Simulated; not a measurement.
# O, PBE: a self-consistent calculation at fixed positions

Program: an electronic-structure code (development build), plane waves with its own PAW datasets. The system is an isolated atom, molecule or cluster in a periodic box.

## Input

Lengths are in Å, energies in eV and positions fractional. Keys for the starting density, mixing and convergence are left out.

```yaml
crystal:
  lattice:
    - [10.324878, 0.0, 0.0]
    - [0.0, 11.487982, 0.0]
    - [0.0, 0.0, 9.60522]
  atoms:
    - { symbol: O, position: [0.696236, 0.017584, 0.153174] }
kpoints:
  mp_grid: { grid: [1, 1, 1], shift: [0.0, 0.0, 0.0] }
magnetization:
  spin_polarized: false
scf:
  occupations: { method: fermi_dirac }
  lower_state_search: "off"
hamiltonian:
  pseudopotentials: { kind: paw }
  xc: pbe
basis:
  ecutwfc: 420
```

## Result

- Free energy: -560.3392 eV per cell, -560.3392 eV per atom (its zero depends on the PAW datasets)
- Energy extrapolated to zero smearing: -560.1483 eV per cell
- Valence electrons: 6
- k-points at the start of the run: 1
- Spin: not polarised

Electrons near each atom are the smooth valence density's integral over a sphere (radii in Å: O 0.95). The spheres may overlap, only waves up to 11 Å⁻¹ are summed, and the values aren't ionic charges.

| Atom | Electrons |
|---|---|
| O 1 | 5.00 |

Long-wave Fourier components of the smooth valence density, as its integral over the cell times exp(-iG·r), in electrons:

| h k l | d, Å | Re | Im |
|---|---|---|---|
| 0 1 0 | 11.488 | 5.80 | -0.64 |
| 1 0 0 | 10.325 | -1.92 | 5.47 |
| 0 0 1 | 9.605 | 3.30 | -4.74 |
| 1 1 0 | 7.679 | -1.27 | 5.50 |
| 1 -1 0 | 7.679 | -2.45 | 5.09 |
| 0 1 1 | 7.369 | 2.68 | -4.94 |
| 0 1 -1 | 7.369 | 3.70 | 4.23 |
| 1 0 1 | 7.033 | 3.27 | 4.53 |
| 1 0 -1 | 7.033 | -5.38 | 1.49 |
| 1 1 1 | 5.998 | 3.65 | 4.04 |
| 1 1 -1 | 5.998 | -5.05 | 2.02 |
| 1 -1 1 | 5.998 | 2.68 | 4.74 |
| 1 -1 -1 | 5.998 | -5.37 | 0.87 |
| 0 2 0 | 5.744 | 5.27 | -1.18 |

This state isn't known to be the ground state.
